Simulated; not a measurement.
# Na2MgC2O6, a composed functional: a self-consistent calculation at fixed positions

Program: an electronic-structure code (development build), plane waves with its own PAW datasets. The cell is disordered. It was generated, and needn't be a real material.

## Input

Lengths are in Å, energies in eV and positions fractional. Keys for the starting density, mixing and convergence are left out.

```yaml
crystal:
  lattice:
    - [4.988209, 1.13557, -0.095081]
    - [0.345206, 5.365046, -0.665991]
    - [0.679161, -0.232682, 5.019898]
  atoms:
    - { symbol: Na, position: [0.911191, 0.422961, 0.914597] }
    - { symbol: Na, position: [0.533839, 0.067574, 0.743348] }
    - { symbol: Mg, position: [0.059208, 0.763645, 0.368456] }
    - { symbol: C, position: [0.70608, 0.582593, 0.510539] }
    - { symbol: C, position: [0.112085, 0.311032, 0.372409] }
    - { symbol: O, position: [0.462118, 0.427852, 0.352091] }
    - { symbol: O, position: [0.47487, 0.781082, 0.079641] }
    - { symbol: O, position: [0.230897, 0.691943, 0.880273] }
    - { symbol: O, position: [0.795775, 0.201423, 0.363869] }
    - { symbol: O, position: [0.527588, 0.080891, 0.238343] }
    - { symbol: O, position: [0.157178, 0.030545, 0.083942] }
kpoints:
  mp_grid: { grid: [4, 4, 4], shift: [0.0, 0.0, 0.5] }
magnetization:
  spin_polarized: false
scf:
  occupations: { method: fermi_dirac, width: 0.0258 }
  lower_state_search: "off"
hamiltonian:
  pseudopotentials: { kind: paw }
  xc: { exchange: r2scan, correlation: pbe }
basis:
  ecutwfc: 500
```

## Result

- Free energy: -8789.9856 eV per cell, -799.0896 eV per atom (its zero depends on the PAW datasets)
- Energy extrapolated to zero smearing: -8789.9777 eV per cell
- Valence electrons: 72
- k-points at the start of the run: 32
- Spin: not polarised

Electrons near each atom are the smooth valence density's integral over a sphere (radii in Å: Na 1.40, Mg 1.40, C 1.06, O 0.95). The spheres may overlap, only waves up to 11 Å⁻¹ are summed, and the values aren't ionic charges.

| Atom | Electrons |
|---|---|
| Na 1 | 8.31 |
| Na 2 | 8.24 |
| Mg 3 | 8.78 |
| C 4 | 3.20 |
| C 5 | 3.25 |
| O 6 | 5.46 |
| O 7 | 5.39 |
| O 8 | 5.44 |
| O 9 | 5.48 |
| O 10 | 5.43 |
| O 11 | 5.45 |

Long-wave Fourier components of the smooth valence density, as the integral over the cell of the density times exp(-iG·r), in electrons:

| h k l | d, Å | Re | Im |
|---|---|---|---|
| 0 1 0 | 5.092 | 2.55 | -0.53 |
| 0 0 1 | 4.946 | 2.28 | -11.7 |
| 1 0 0 | 4.846 | -2.31 | -2.24 |
| 1 1 0 | 4.212 | 1.71 | 0.14 |
| 0 1 -1 | 3.958 | 3.33 | 6.21 |
| 1 0 1 | 3.766 | -2.35 | -8.21 |
| 1 1 -1 | 3.252 | -6.45 | -5.24 |
| 0 1 1 | 3.243 | 1.86 | 0.60 |
| 1 0 -1 | 3.220 | 2.60 | -3.87 |
| 1 1 1 | 3.164 | -1.04 | -22.9 |
| 1 -1 0 | 3.072 | -19.2 | -5.78 |
| 1 -1 1 | 2.908 | -10.5 | -4.38 |
| 1 2 0 | 2.606 | -7.53 | 12.4 |
| 0 2 0 | 2.546 | -0.60 | -4.12 |

This state isn't known to be the ground state.
